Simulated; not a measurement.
# NbO8F2Cs, a composed functional: a self-consistent calculation at fixed positions

Program: an electronic-structure code (development build), plane waves with its own PAW datasets. The cell is a known structure type with other elements put in, at an estimated volume. It was generated, and needn't be a real material.

## Input

Lengths are in Å, energies in eV and positions fractional. Keys for the starting density, mixing and convergence are left out.

```yaml
crystal:
  lattice:
    - [4.189227, 2.522991, 0.0]
    - [4.189227, -2.522991, 0.0]
    - [0.477583, 0.0, -8.515583]
  atoms:
    - { symbol: Nb, position: [0.0, 0.0, 0.5] }
    - { symbol: O, position: [0.7888, 0.7888, 0.5811] }
    - { symbol: O, position: [0.2112, 0.2112, 0.4189] }
    - { symbol: O, position: [0.6787, 0.6787, 0.851] }
    - { symbol: O, position: [0.3213, 0.3213, 0.149] }
    - { symbol: O, position: [0.3119, 0.7859, 0.6478] }
    - { symbol: O, position: [0.2141, 0.6881, 0.3522] }
    - { symbol: O, position: [0.6881, 0.2141, 0.3522] }
    - { symbol: O, position: [0.7859, 0.3119, 0.6478] }
    - { symbol: F, position: [0.6436, 0.6436, 0.6925] }
    - { symbol: F, position: [0.3564, 0.3564, 0.3075] }
    - { symbol: Cs, position: [0.0, 0.0, 0.0] }
kpoints:
  mp_grid: { grid: [4, 4, 2], shift: [0.0, 0.0, 0.5] }
magnetization:
  spin_polarized: false
scf:
  occupations: { method: fermi_dirac }
  lower_state_search: "off"
hamiltonian:
  pseudopotentials: { kind: paw }
  xc: { exchange: r2scan, correlation: pbe }
basis:
  ecutwfc: 500
```

## Result

- Free energy: -16377.1077 eV per cell, -1364.7590 eV per atom (its zero depends on the PAW datasets)
- Energy extrapolated to zero smearing: -16377.0511 eV per cell
- Valence electrons: 84
- k-points at the start of the run: 10
- Spin: not polarised

Electrons near each atom are the smooth valence density's integral over a sphere (radii in Å: Nb 1.40, O 0.95, F 0.96, Cs 1.40). The spheres may overlap, only waves up to 11 Å⁻¹ are summed, and the values aren't ionic charges.

| Atom | Electrons |
|---|---|
| Nb 1 | 12.83 |
| O 2 | 5.73 |
| O 3 | 5.73 |
| O 4 | 5.62 |
| O 5 | 5.62 |
| O 6 | 5.73 |
| O 7 | 5.73 |
| O 8 | 5.73 |
| O 9 | 5.73 |
| F 10 | 7.02 |
| F 11 | 7.02 |
| Cs 12 | 6.70 |

Long-wave Fourier components of the smooth valence density, as its integral over the cell times exp(-iG·r), in electrons:

| h k l | d, Å | Re | Im |
|---|---|---|---|
| 0 0 1 | 8.516 | -25.9 | 0.00 |
| 0 1 0 | 4.321 | 3.35 | 0.00 |
| 1 0 0 | 4.321 | 3.35 | 0.00 |
| 0 0 2 | 4.258 | 1.73 | 0.00 |
| 1 1 0 | 4.183 | 12.5 | 0.00 |
| 0 1 1 | 3.899 | -25.6 | 0.00 |
| 1 0 1 | 3.899 | -25.6 | 0.00 |
| 1 1 1 | 3.840 | 14.6 | 0.00 |
| 0 1 -1 | 3.809 | 15.2 | 0.00 |
| 1 0 -1 | 3.809 | 15.2 | 0.00 |
| 1 1 -1 | 3.674 | -31.1 | 0.00 |
| 0 1 2 | 3.078 | 22.3 | 0.00 |
| 1 0 2 | 3.078 | 22.3 | 0.00 |
| 1 1 2 | 3.071 | -0.91 | 0.00 |

This state isn't known to be the ground state.
